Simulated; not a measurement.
# CaAu2Ge2, PBE with spin-orbit coupling: a self-consistent calculation at fixed positions

Program: an electronic-structure code (development build), plane waves with its own PAW datasets. The cell matches entry 7209401 of the Crystallography Open Database, at 0.990 times its volume per atom.

## Input

Lengths are in Å, energies in eV and positions fractional. Keys for the starting density, mixing and convergence are left out.

```yaml
crystal:
  lattice:
    - [0.0, 4.415559, 0.0]
    - [4.415559, 0.0, 0.0]
    - [2.207779, 2.207779, -5.098325]
  atoms:
    - { symbol: Ca, position: [0.0, 0.0, 0.0] }
    - { symbol: Au, position: [0.75, 0.25, 0.5] }
    - { symbol: Au, position: [0.25, 0.75, 0.5] }
    - { symbol: Ge, position: [0.379, 0.379, 0.242] }
    - { symbol: Ge, position: [0.621, 0.621, 0.758] }
kpoints:
  mp_grid: { grid: [5, 5, 4], shift: [0.0, 0.0, 0.0] }
magnetization:
  noncollinear: true
  spin_orbit: true
scf:
  occupations: { method: fermi_dirac }
hamiltonian:
  pseudopotentials: { kind: paw_fr }
  xc: pbe
basis:
  ecutwfc: 420
```

## Result

- Free energy: -36782.8122 eV per cell, -7356.5624 eV per atom (its zero depends on the PAW datasets)
- Energy extrapolated to zero smearing: -36782.7759 eV per cell
- Valence electrons: 76
- k-points at the start of the run: 33
- Spin: spinor wavefunctions, with every site's spin moment under 0.01 μB

Electrons near each atom are the smooth valence density's integral over a sphere (radii in Å: Ca 1.40, Au 1.40, Ge 1.40). The spheres may overlap, only waves up to 11 Å⁻¹ are summed, and the values aren't ionic charges.

| Atom | Electrons |
|---|---|
| Ca 1 | 8.39 |
| Au 2 | 18.00 |
| Au 3 | 18.00 |
| Ge 4 | 13.15 |
| Ge 5 | 13.15 |

Long-wave Fourier components of the smooth valence density, as its integral over the cell times exp(-iG·r), in electrons:

| h k l | d, Å | Re | Im |
|---|---|---|---|
| 0 0 1 | 5.098 | -22.8 | 0.00 |
| 0 1 0 | 4.052 | -9.29 | 0.00 |
| 0 1 1 | 4.052 | -9.29 | 0.00 |
| 1 0 0 | 4.052 | -9.29 | 0.00 |
| 1 0 1 | 4.052 | -9.29 | 0.00 |
| 1 1 1 | 3.122 | 1.28 | 0.00 |
| 1 -1 0 | 3.122 | 1.26 | 0.00 |
| 0 1 2 | 2.693 | 16.8 | 0.00 |
| 0 1 -1 | 2.693 | 16.8 | 0.00 |
| 1 0 2 | 2.693 | 16.8 | 0.00 |
| 1 0 -1 | 2.693 | 16.8 | 0.00 |
| 1 1 0 | 2.663 | 26.7 | 0.00 |
| 1 1 2 | 2.663 | 26.7 | 0.00 |
| 1 -1 1 | 2.663 | 26.7 | 0.00 |

This state isn't known to be the ground state.
